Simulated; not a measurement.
# CsTl, a composed functional: a self-consistent calculation at fixed positions

Program: an electronic-structure code (development build), plane waves with its own PAW datasets. The cell is a known structure type with other elements put in, at an estimated volume. It was generated, and needn't be a real material.

## Input

Lengths are in Å, energies in eV and positions fractional. Keys for the starting density, mixing and convergence are left out.

```yaml
crystal:
  lattice:
    - [4.186921, 0.0, 0.0]
    - [0.0, 4.186921, 0.0]
    - [0.0, 0.0, 4.186921]
  atoms:
    - { symbol: Cs, position: [0.0, 0.0, 0.0] }
    - { symbol: Tl, position: [0.5, 0.5, 0.5] }
kpoints:
  mp_grid: { grid: [3, 3, 3], shift: [0, 0, 0] }
magnetization:
  spin_polarized: false
scf:
  occupations: { method: fermi_dirac }
hamiltonian:
  pseudopotentials: { kind: paw }
  xc: { preset: r2scan0, exx: 0.167 }
basis:
  ecutwfc: 500
```

## Result

The hybrid ran on the mesh above. Its free energy and density were then corrected to a 4×4×4 mesh, by adding the change that an r2SCAN run showed between the two meshes.

- Free energy: -17142.3487 eV per cell, -8571.1744 eV per atom (its zero depends on the PAW datasets)
- Valence electrons: 22
- k-points at the start of the run: 4
- Spin: not polarised

Electrons near each atom are the smooth valence density's integral over a sphere (radii in Å: Cs 1.40, Tl 1.40). The spheres may overlap, only waves up to 11 Å⁻¹ are summed, and the values aren't ionic charges.

| Atom | Electrons |
|---|---|
| Cs 1 | 6.72 |
| Tl 2 | 11.28 |

Long-wave Fourier components of the smooth valence density, as its integral over the cell times exp(-iG·r), in electrons:

| h k l | d, Å | Re | Im |
|---|---|---|---|
| 0 0 1 | 4.187 | -4.31 | 0.00 |
| 0 1 0 | 4.187 | -4.31 | 0.00 |
| 1 0 0 | 4.187 | -4.31 | 0.00 |
| 0 1 1 | 2.961 | 9.66 | 0.00 |
| 0 1 -1 | 2.961 | 9.66 | 0.00 |
| 1 0 1 | 2.961 | 9.66 | 0.00 |
| 1 0 -1 | 2.961 | 9.66 | 0.00 |
| 1 1 0 | 2.961 | 9.66 | 0.00 |
| 1 -1 0 | 2.961 | 9.66 | 0.00 |
| 1 1 1 | 2.417 | -3.53 | 0.00 |
| 1 1 -1 | 2.417 | -3.53 | 0.00 |
| 1 -1 1 | 2.417 | -3.53 | 0.00 |
| 1 -1 -1 | 2.417 | -3.53 | 0.00 |
| 0 0 2 | 2.094 | 4.99 | 0.00 |

This state isn't known to be the ground state.
